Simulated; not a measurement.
# SH, r2SCAN: a self-consistent calculation at fixed positions

Program: an electronic-structure code (development build), plane waves with its own PAW datasets. The system is an isolated atom, molecule or cluster in a periodic box.

## Input

Lengths are in Å, energies in eV and positions fractional. Keys for the starting density, mixing and convergence are left out.

```yaml
crystal:
  lattice:
    - [9.223114, 0.0, 0.0]
    - [0.0, 8.37985, 0.0]
    - [0.0, 0.0, 9.02046]
  atoms:
    - { symbol: S, position: [0.551662876, 0.517698072, 0.45104862], spin: 1.0 }
    - { symbol: H, position: [0.448337124, 0.482301928, 0.54895138], spin: 0.0 }
kpoints:
  mp_grid: { grid: [1, 1, 1], shift: [0.0, 0.0, 0.0] }
magnetization:
  spin_polarized: true
scf:
  occupations: { method: fermi_dirac, width: 0.033 }
hamiltonian:
  pseudopotentials: { kind: paw }
  xc: r2scan
basis:
  ecutwfc: 500
```

## Result

- Free energy: -920.3146 eV per cell, -460.1573 eV per atom (its zero depends on the PAW datasets)
- Energy extrapolated to zero smearing: -920.3146 eV per cell
- Valence electrons: 7
- k-points at the start of the run: 1
- Spin: collinear
- Total spin moment of the cell: about 1.0 μB

Electrons near each atom are the smooth valence density's integral over a sphere (radii in Å: S 1.32, H 0.66). The spheres may overlap, only waves up to 11 Å⁻¹ are summed, and the values aren't ionic charges. The spin moments are the program's own, from other spheres that don't overlap.

| Atom | Electrons | Spin moment, μB |
|---|---|---|
| S 1 | 5.18 | 0.12 |
| H 2 | 0.77 | -0.01 |

Long-wave Fourier components of the smooth valence density, as its integral over the cell times exp(-iG·r), in electrons:

| h k l | d, Å | Re | Im |
|---|---|---|---|
| 1 0 0 | 9.223 | -6.06 | 1.50 |
| 0 0 1 | 9.021 | -6.08 | -1.42 |
| 0 1 0 | 8.380 | -6.27 | 0.52 |
| 1 0 1 | 6.449 | 5.74 | -0.07 |
| 1 0 -1 | 6.449 | 4.78 | -2.53 |
| 1 1 0 | 6.202 | 5.30 | -1.78 |
| 1 -1 0 | 6.202 | 5.57 | -0.87 |
| 0 1 1 | 6.139 | 5.71 | 0.82 |
| 0 1 -1 | 6.139 | 5.21 | -1.67 |
| 1 1 1 | 5.111 | -5.28 | 0.48 |
| 1 1 -1 | 5.111 | -3.95 | 2.57 |
| 1 -1 1 | 5.111 | -5.06 | -0.34 |
| 1 -1 -1 | 5.111 | -4.64 | 1.89 |
| 2 0 0 | 4.612 | 3.91 | -2.05 |

This state isn't known to be the ground state.
